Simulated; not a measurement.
# Na4Mg2Pb2, a composed functional: a self-consistent calculation at fixed positions

Program: an electronic-structure code (development build), plane waves with its own PAW datasets. The cell is strained, with displaced atoms. It was generated, and needn't be a real material.

## Input

Lengths are in Å, energies in eV and positions fractional. Keys for the starting density, mixing and convergence are left out.

```yaml
crystal:
  lattice:
    - [4.952583, -0.013617, 0.057312]
    - [-2.488084, 4.321789, -0.005927]
    - [0.114074, 0.052238, 9.91426]
  atoms:
    - { symbol: Na, position: [0.366906, 0.666492, 0.558525] }
    - { symbol: Na, position: [0.643673, 0.340646, 0.084696] }
    - { symbol: Na, position: [0.336682, 0.684768, 0.91277] }
    - { symbol: Na, position: [0.628144, 0.318057, 0.412089] }
    - { symbol: Mg, position: [0.053442, 0.02645, 0.251822] }
    - { symbol: Mg, position: [0.994988, 0.990793, 0.765325] }
    - { symbol: Pb, position: [0.342517, 0.641382, 0.240394] }
    - { symbol: Pb, position: [0.647737, 0.318241, 0.745373] }
kpoints:
  mp_grid: { grid: [3, 3, 1], shift: [0, 0, 0] }
magnetization:
  spin_polarized: false
scf:
  occupations: { method: gaussian, width: 0.0483 }
hamiltonian:
  pseudopotentials: { kind: paw }
  xc: { exchange: pbesol, correlation: pbesol, exx: { coeff: 0.099 } }
basis:
  ecutwfc: 420
```

## Result

The hybrid ran on the mesh above. Its free energy and density were then corrected to a 4×4×2 mesh, by adding the change that a PBEsol run showed between the two meshes.

- Free energy: -33280.1607 eV per cell, -4160.0201 eV per atom (its zero depends on the PAW datasets)
- Valence electrons: 84
- k-points at the start of the run: 5
- Spin: not polarised

Electrons near each atom are the smooth valence density's integral over a sphere (radii in Å: Na 1.40, Mg 1.40, Pb 1.40). The spheres may overlap, only waves up to 11 Å⁻¹ are summed, and the values aren't ionic charges.

| Atom | Electrons |
|---|---|
| Na 1 | 8.27 |
| Na 2 | 8.31 |
| Na 3 | 8.31 |
| Na 4 | 8.31 |
| Mg 5 | 8.93 |
| Mg 6 | 8.89 |
| Pb 7 | 12.25 |
| Pb 8 | 12.21 |

Long-wave Fourier components of the smooth valence density, as its integral over the cell times exp(-iG·r), in electrons:

| h k l | d, Å | Re | Im |
|---|---|---|---|
| 0 0 1 | 9.912 | 0.63 | -1.31 |
| 0 0 2 | 4.956 | -22.2 | 1.70 |
| 0 1 0 | 4.315 | -8.53 | -2.01 |
| 1 -1 0 | 4.305 | -3.75 | -1.63 |
| 1 0 0 | 4.284 | -14.7 | -3.49 |
| 0 1 1 | 3.972 | 2.62 | 3.84 |
| 1 -1 1 | 3.970 | 3.21 | -2.81 |
| 1 0 1 | 3.969 | -5.47 | 0.67 |
| 0 1 -1 | 3.941 | -1.49 | -1.96 |
| 1 -1 -1 | 3.928 | -4.42 | 1.24 |
| 1 0 -1 | 3.897 | 9.80 | -1.60 |
| 0 0 3 | 3.304 | -5.81 | -0.53 |
| 1 0 2 | 3.282 | -12.3 | 2.61 |
| 1 -1 2 | 3.274 | -13.7 | 1.93 |

This state isn't known to be the ground state.
